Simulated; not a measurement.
# LiN6B3Eu4, r2SCAN: a self-consistent calculation at fixed positions

Program: an electronic-structure code (development build), plane waves with its own PAW datasets. The cell matches entry 8103448 of the Crystallography Open Database, at 1.020 times its volume per atom.

## Input

Lengths are in Å, energies in eV and positions fractional. Keys for the starting density, mixing and convergence are left out.

```yaml
crystal:
  lattice:
    - [-3.737662, 3.737662, 3.737662]
    - [3.737662, -3.737662, 3.737662]
    - [3.737662, 3.737662, -3.737662]
  atoms:
    - { symbol: Li, position: [0.0, 0.0, 0.0] }
    - { symbol: "N", position: [0.0, 0.316, 0.316] }
    - { symbol: "N", position: [0.316, 0.0, 0.316] }
    - { symbol: "N", position: [0.0, 0.684, 0.684] }
    - { symbol: "N", position: [0.684, 0.0, 0.684] }
    - { symbol: "N", position: [0.316, 0.316, 0.0] }
    - { symbol: "N", position: [0.684, 0.684, 0.0] }
    - { symbol: B, position: [0.0, 0.5, 0.5] }
    - { symbol: B, position: [0.5, 0.0, 0.5] }
    - { symbol: B, position: [0.5, 0.5, 0.0] }
    - { symbol: Eu, position: [0.5, 0.5, 0.5] }
    - { symbol: Eu, position: [0.5, 0.0, 0.0] }
    - { symbol: Eu, position: [0.0, 0.0, 0.5] }
    - { symbol: Eu, position: [0.0, 0.5, 0.0] }
kpoints:
  mp_grid: { grid: [4, 4, 4], shift: [0.5, 0.5, 0.5] }
magnetization:
  spin_polarized: false
scf:
  occupations: { method: fermi_dirac, width: 0.0631 }
  lower_state_search: standard
hamiltonian:
  pseudopotentials: { kind: paw }
  xc: r2scan
basis:
  ecutwfc: 500
```

## Result

- Free energy: -38091.5697 eV per cell, -2720.8264 eV per atom (its zero depends on the PAW datasets)
- Energy extrapolated to zero smearing: -38091.4393 eV per cell
- Valence electrons: 110
- k-points at the start of the run: 32 (the crystal's symmetry wasn't imposed)
- Spin: not polarised

Electrons near each atom are the smooth valence density's integral over a sphere (radii in Å: Li 1.40, N 1.02, B 1.15, Eu 1.40). The spheres may overlap, only waves up to 11 Å⁻¹ are summed, and the values aren't ionic charges.

| Atom | Electrons |
|---|---|
| Li 1 | 2.77 |
| N 2 | 5.05 |
| N 3 | 5.05 |
| N 4 | 5.05 |
| N 5 | 5.05 |
| N 6 | 5.05 |
| N 7 | 5.05 |
| B 8 | 4.16 |
| B 9 | 4.16 |
| B 10 | 4.16 |
| Eu 11 | 14.74 |
| Eu 12 | 14.74 |
| Eu 13 | 14.74 |
| Eu 14 | 14.74 |

Long-wave Fourier components of the smooth valence density, as its integral over the cell times exp(-iG·r), in electrons:

| h k l | d, Å | Re | Im |
|---|---|---|---|
| 0 0 1 | 5.286 | 2.03 | 0.00 |
| 0 1 0 | 5.286 | 2.03 | 0.00 |
| 0 1 -1 | 5.286 | 2.01 | 0.00 |
| 1 0 0 | 5.286 | 2.01 | 0.00 |
| 1 0 -1 | 5.286 | 2.03 | 0.00 |
| 1 -1 0 | 5.286 | 2.03 | 0.00 |
| 1 1 -1 | 3.738 | -28.0 | 0.00 |
| 1 -1 1 | 3.738 | -28.0 | 0.00 |
| 1 -1 -1 | 3.738 | -28.0 | 0.00 |
| 0 1 1 | 3.052 | -10.1 | 0.00 |
| 0 1 -2 | 3.052 | -10.1 | 0.00 |
| 0 2 -1 | 3.052 | -10.1 | 0.00 |
| 1 0 1 | 3.052 | -10.1 | 0.00 |
| 1 0 -2 | 3.052 | -10.1 | 0.00 |

This state isn't known to be the ground state.
